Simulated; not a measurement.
# SrGeHGa, a composed functional: a self-consistent calculation at fixed positions

Program: an electronic-structure code (development build), plane waves with its own PAW datasets. The cell is a known structure type with other elements put in, at an estimated volume. It was generated, and needn't be a real material.

## Input

Lengths are in Å, energies in eV and positions fractional. Keys for the starting density, mixing and convergence are left out.

```yaml
crystal:
  lattice:
    - [4.292918, 0.0, 0.0]
    - [-2.146459, 3.717781, 0.0]
    - [0.0, 0.0, 4.971201]
  atoms:
    - { symbol: Sr, position: [0.0, 0.0, 0.0] }
    - { symbol: Ge, position: [0.3333, 0.6667, 0.4521] }
    - { symbol: H, position: [0.6667, 0.3333, 0.9366] }
    - { symbol: Ga, position: [0.6667, 0.3333, 0.6006] }
kpoints:
  mp_grid: { grid: [5, 5, 4], shift: [0.0, 0.0, 0.5] }
magnetization:
  spin_polarized: false
scf:
  occupations: { method: fermi_dirac }
  lower_state_search: "off"
hamiltonian:
  pseudopotentials: { kind: paw }
  xc: { exchange: r2scan, correlation: pbesol }
basis:
  ecutwfc: 500
```

## Result

- Free energy: -11684.1353 eV per cell, -2921.0338 eV per atom (its zero depends on the PAW datasets)
- Energy extrapolated to zero smearing: -11684.1352 eV per cell
- Valence electrons: 38
- k-points at the start of the run: 30
- Spin: not polarised

Electrons near each atom are the smooth valence density's integral over a sphere (radii in Å: Sr 1.40, Ge 1.40, H 0.66, Ga 1.40). The spheres may overlap, only waves up to 11 Å⁻¹ are summed, and the values aren't ionic charges.

| Atom | Electrons |
|---|---|
| Sr 1 | 8.03 |
| Ge 2 | 13.07 |
| H 3 | 0.71 |
| Ga 4 | 12.27 |

Long-wave Fourier components of the smooth valence density, as its integral over the cell times exp(-iG·r), in electrons:

| h k l | d, Å | Re | Im |
|---|---|---|---|
| 0 0 1 | 4.971 | -12.6 | 3.34 |
| 0 1 0 | 3.718 | -5.22 | 0.02 |
| 1 0 0 | 3.718 | -5.22 | -0.02 |
| 1 -1 0 | 3.718 | -5.23 | 0.02 |
| 0 1 1 | 2.977 | 19.9 | -3.60 |
| 0 1 -1 | 2.977 | 5.09 | -0.89 |
| 1 0 1 | 2.977 | 5.09 | 0.89 |
| 1 0 -1 | 2.977 | 19.9 | 3.60 |
| 1 -1 1 | 2.977 | 19.9 | -3.60 |
| 1 -1 -1 | 2.977 | 5.10 | -0.88 |
| 0 0 2 | 2.486 | 13.5 | -2.50 |
| 1 1 0 | 2.147 | 18.2 | 0.00 |
| 1 -2 0 | 2.147 | 18.2 | 0.00 |
| 2 -1 0 | 2.147 | 18.2 | 0.00 |

This state isn't known to be the ground state.
